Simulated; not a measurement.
# N6Mg6B2, a composed functional: a self-consistent calculation at fixed positions

Program: an electronic-structure code (development build), plane waves with its own PAW datasets. The cell is strained, with displaced atoms. It was generated, and needn't be a real material.

## Input

Lengths are in Å, energies in eV and positions fractional. Keys for the starting density, mixing and convergence are left out.

```yaml
crystal:
  lattice:
    - [1.742211, 3.018163, 0.000541]
    - [-1.735824, 3.014481, -0.002818]
    - [0.015197, -0.005946, 15.84246]
  atoms:
    - { symbol: "N", position: [0.331793, 0.317013, 0.251548] }
    - { symbol: "N", position: [0.683945, 0.663787, 0.747011] }
    - { symbol: "N", position: [0.003151, 0.993076, 0.084311] }
    - { symbol: "N", position: [0.997809, 0.022853, 0.583334] }
    - { symbol: "N", position: [0.999149, 0.995258, 0.416542] }
    - { symbol: "N", position: [0.983261, 0.042233, 0.914586] }
    - { symbol: Mg, position: [0.355302, 0.304961, 0.123839] }
    - { symbol: Mg, position: [0.658483, 0.691962, 0.625156] }
    - { symbol: Mg, position: [0.334854, 0.320094, 0.383018] }
    - { symbol: Mg, position: [0.657087, 0.676622, 0.87547] }
    - { symbol: Mg, position: [0.993556, 0.029641, 0.251925] }
    - { symbol: Mg, position: [0.988145, 0.005578, 0.75648] }
    - { symbol: B, position: [0.989264, 0.994126, 0.99873] }
    - { symbol: B, position: [0.012777, 0.993041, 0.504056] }
kpoints:
  mp_grid: { grid: [6, 6, 2], shift: [0.0, 0.5, 0.0] }
magnetization:
  spin_polarized: false
scf:
  occupations: { method: cold, width: 0.0439 }
  lower_state_search: "off"
hamiltonian:
  pseudopotentials: { kind: paw }
  xc: { exchange: { rpbe: 0.42, pbe: 0.58 }, correlation: pbe }
basis:
  ecutwfc: 420
```

## Result

- Free energy: -14181.4073 eV per cell, -1012.9577 eV per atom (its zero depends on the PAW datasets)
- Energy extrapolated to zero smearing: -14181.4073 eV per cell
- Valence electrons: 96
- k-points at the start of the run: 36
- Spin: not polarised

Electrons near each atom are the smooth valence density's integral over a sphere (radii in Å: N 1.02, Mg 1.40, B 1.15). The spheres may overlap, only waves up to 11 Å⁻¹ are summed, and the values aren't ionic charges.

| Atom | Electrons |
|---|---|
| N 1 | 5.00 |
| N 2 | 5.03 |
| N 3 | 5.18 |
| N 4 | 5.31 |
| N 5 | 5.16 |
| N 6 | 5.21 |
| Mg 7 | 9.58 |
| Mg 8 | 9.65 |
| Mg 9 | 9.59 |
| Mg 10 | 9.63 |
| Mg 11 | 9.77 |
| Mg 12 | 9.73 |
| B 13 | 4.34 |
| B 14 | 4.57 |

Long-wave Fourier components of the smooth valence density, as its integral over the cell times exp(-iG·r), in electrons:

| h k l | d, Å | Re | Im |
|---|---|---|---|
| 0 0 1 | 15.842 | -0.18 | 0.48 |
| 0 0 2 | 7.921 | -12.7 | 0.80 |
| 0 0 3 | 5.281 | -1.36 | -0.68 |
| 0 0 4 | 3.961 | -12.2 | -0.22 |
| 0 0 5 | 3.168 | 1.21 | -1.64 |
| 1 1 0 | 3.016 | 11.0 | -1.57 |
| 1 0 0 | 3.016 | 12.0 | 1.53 |
| 0 1 0 | 3.010 | 16.2 | -2.98 |
| 1 1 -1 | 2.963 | -20.8 | -0.33 |
| 1 0 1 | 2.963 | -23.6 | 1.28 |
| 1 1 1 | 2.963 | 22.5 | -0.24 |
| 1 0 -1 | 2.962 | 23.0 | 0.53 |
| 0 1 -1 | 2.959 | 24.9 | 0.06 |
| 0 1 1 | 2.956 | -24.5 | -1.11 |

This state isn't known to be the ground state.
